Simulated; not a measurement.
# F6CuSn, r2SCAN +U: a self-consistent calculation at fixed positions

Program: an electronic-structure code (development build), plane waves with its own PAW datasets. The cell matches entry 1537437 of the Crystallography Open Database, at 0.972 times its volume per atom.

## Input

Lengths are in Å, energies in eV and positions fractional. Keys for the starting density, mixing and convergence are left out.

```yaml
crystal:
  lattice:
    - [2.54109486, 1.4670984, 4.56373703]
    - [-2.54109486, 1.4670984, 4.56373703]
    - [0.0, -2.9342067, 4.56373703]
  atoms:
    - { symbol: F, position: [0.421, 0.809, 0.019] }
    - { symbol: F, position: [0.019, 0.421, 0.809] }
    - { symbol: F, position: [0.809, 0.019, 0.421] }
    - { symbol: F, position: [0.579, 0.191, 0.981] }
    - { symbol: F, position: [0.981, 0.579, 0.191] }
    - { symbol: F, position: [0.191, 0.981, 0.579] }
    - { symbol: Cu, position: [0.5, 0.5, 0.5] }
    - { symbol: Sn, position: [0.0, 0.0, 0.0] }
kpoints:
  mp_grid: { grid: [4, 4, 4], shift: [0.0, 0.0, 0.0] }
magnetization:
  spin_polarized: true
scf:
  occupations: { method: fermi_dirac, width: 0.0638 }
hamiltonian:
  pseudopotentials: { kind: paw }
  xc: r2scan
  hubbard:
    projectors: all-electron-ortho-atomic
    sites: [{ species: Cu, l: d, u_eff: 3.65 }]
basis:
  ecutwfc: 500
```

## Result

- Free energy: -17527.4191 eV per cell, -2190.9274 eV per atom (its zero depends on the PAW datasets)
- Energy extrapolated to zero smearing: -17527.4191 eV per cell
- Valence electrons: 75
- k-points at the start of the run: 36 (the crystal's symmetry wasn't imposed)
- Spin: collinear
- Total spin moment of the cell: about 1.0 μB

Electrons near each atom are the smooth valence density's integral over a sphere (radii in Å: F 0.96, Cu 1.40, Sn 1.40). The spheres may overlap, only waves up to 11 Å⁻¹ are summed, and the values aren't ionic charges. The spin moments are the program's own, from other spheres that don't overlap.

| Atom | Electrons | Spin moment, μB |
|---|---|---|
| F 1 | 6.75 | 0.01 |
| F 2 | 6.74 | 0.04 |
| F 3 | 6.75 | 0.01 |
| F 4 | 6.75 | 0.01 |
| F 5 | 6.74 | 0.04 |
| F 6 | 6.75 | 0.01 |
| Cu 7 | 17.51 | 0.87 |
| Sn 8 | 13.12 | 0.00 |

Eigenvalues of the Hubbard occupation matrices (spin up; spin down):

- Cu 7 3d: 0.99 0.99 0.99 0.99 0.99; 0.14 0.99 0.99 0.99 1.00

Long-wave Fourier components of the smooth valence density, as its integral over the cell times exp(-iG·r), in electrons:

| h k l | d, Å | Re | Im |
|---|---|---|---|
| 1 1 1 | 4.564 | -5.70 | 0.00 |
| 0 0 1 | 4.190 | -0.07 | 0.00 |
| 1 0 0 | 4.190 | -0.10 | 0.00 |
| 0 1 1 | 3.702 | 20.5 | 0.00 |
| 1 0 1 | 3.702 | 20.5 | 0.00 |
| 1 1 0 | 3.702 | 20.6 | 0.00 |
| 1 1 2 | 2.702 | 24.4 | 0.00 |
| 1 2 1 | 2.702 | 24.5 | 0.00 |
| 2 1 1 | 2.702 | 24.5 | 0.00 |
| 1 -1 0 | 2.541 | 7.00 | 0.00 |
| 0 1 -1 | 2.541 | 7.01 | 0.00 |
| 1 0 -1 | 2.541 | 7.04 | 0.00 |
| 1 2 2 | 2.325 | -10.6 | 0.00 |
| 2 1 2 | 2.325 | -10.7 | 0.00 |

This state isn't known to be the ground state.
